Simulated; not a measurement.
# Ti4C2PS, r2SCAN: a self-consistent calculation at fixed positions

Program: an electronic-structure code (development build), plane waves with its own PAW datasets. The cell is a crystal's, with a point defect. It was generated, and needn't be a real material.

## Input

Lengths are in Å, energies in eV and positions fractional. Keys for the starting density, mixing and convergence are left out.

```yaml
crystal:
  lattice:
    - [1.650996, 2.792816, -0.007426]
    - [-1.563017, 2.742021, 0.068325]
    - [-0.264303, 0.122677, 11.165848]
  atoms:
    - { symbol: Ti, position: [0.318808, 0.281238, 0.097102] }
    - { symbol: Ti, position: [0.659819, 0.669224, 0.6183] }
    - { symbol: Ti, position: [0.353928, 0.320397, 0.419366] }
    - { symbol: Ti, position: [0.734944, 0.672848, 0.931321] }
    - { symbol: C, position: [0.045828, 0.905216, 0.017037] }
    - { symbol: C, position: [0.038503, 0.067459, 0.516338] }
    - { symbol: P, position: [0.608575, 0.744906, 0.247497] }
    - { symbol: S, position: [0.299758, 0.319244, 0.739219] }
kpoints:
  mp_grid: { grid: [6, 7, 2], shift: [0.0, 0.5, 0.0] }
magnetization:
  spin_polarized: false
scf:
  occupations: { method: fermi_dirac }
  lower_state_search: "off"
hamiltonian:
  pseudopotentials: { kind: paw }
  xc: r2scan
basis:
  ecutwfc: 500
```

## Result

- Free energy: -12191.6711 eV per cell, -1523.9589 eV per atom (its zero depends on the PAW datasets)
- Energy extrapolated to zero smearing: -12191.6116 eV per cell
- Valence electrons: 67
- k-points at the start of the run: 44
- Spin: not polarised

Electrons near each atom are the smooth valence density's integral over a sphere (radii in Å: Ti 1.40, C 1.06, P 1.39, S 1.32). The spheres may overlap, only waves up to 11 Å⁻¹ are summed, and the values aren't ionic charges.

| Atom | Electrons |
|---|---|
| Ti 1 | 11.98 |
| Ti 2 | 11.71 |
| Ti 3 | 11.34 |
| Ti 4 | 11.62 |
| C 5 | 4.31 |
| C 6 | 4.04 |
| P 7 | 4.80 |
| S 8 | 5.74 |

Long-wave Fourier components of the smooth valence density, as its integral over the cell times exp(-iG·r), in electrons:

| h k l | d, Å | Re | Im |
|---|---|---|---|
| 0 0 1 | 11.154 | 1.05 | 1.36 |
| 0 0 2 | 5.577 | 14.7 | -5.62 |
| 0 0 3 | 3.718 | 5.59 | -2.72 |
| 1 0 0 | 2.816 | -8.99 | -1.60 |
| 0 0 4 | 2.789 | -8.02 | 6.35 |
| 1 1 0 | 2.766 | -16.4 | -0.02 |
| 1 0 -1 | 2.751 | 13.2 | 0.24 |
| 0 1 0 | 2.738 | -7.72 | -1.09 |
| 1 0 1 | 2.711 | -6.34 | 2.91 |
| 1 1 1 | 2.699 | 4.17 | 0.34 |
| 0 1 1 | 2.692 | -8.60 | 0.97 |
| 1 1 -1 | 2.670 | -12.2 | 1.63 |
| 0 1 -1 | 2.628 | 10.3 | 5.37 |
| 1 0 -2 | 2.545 | 2.81 | -1.55 |

This state isn't known to be the ground state.
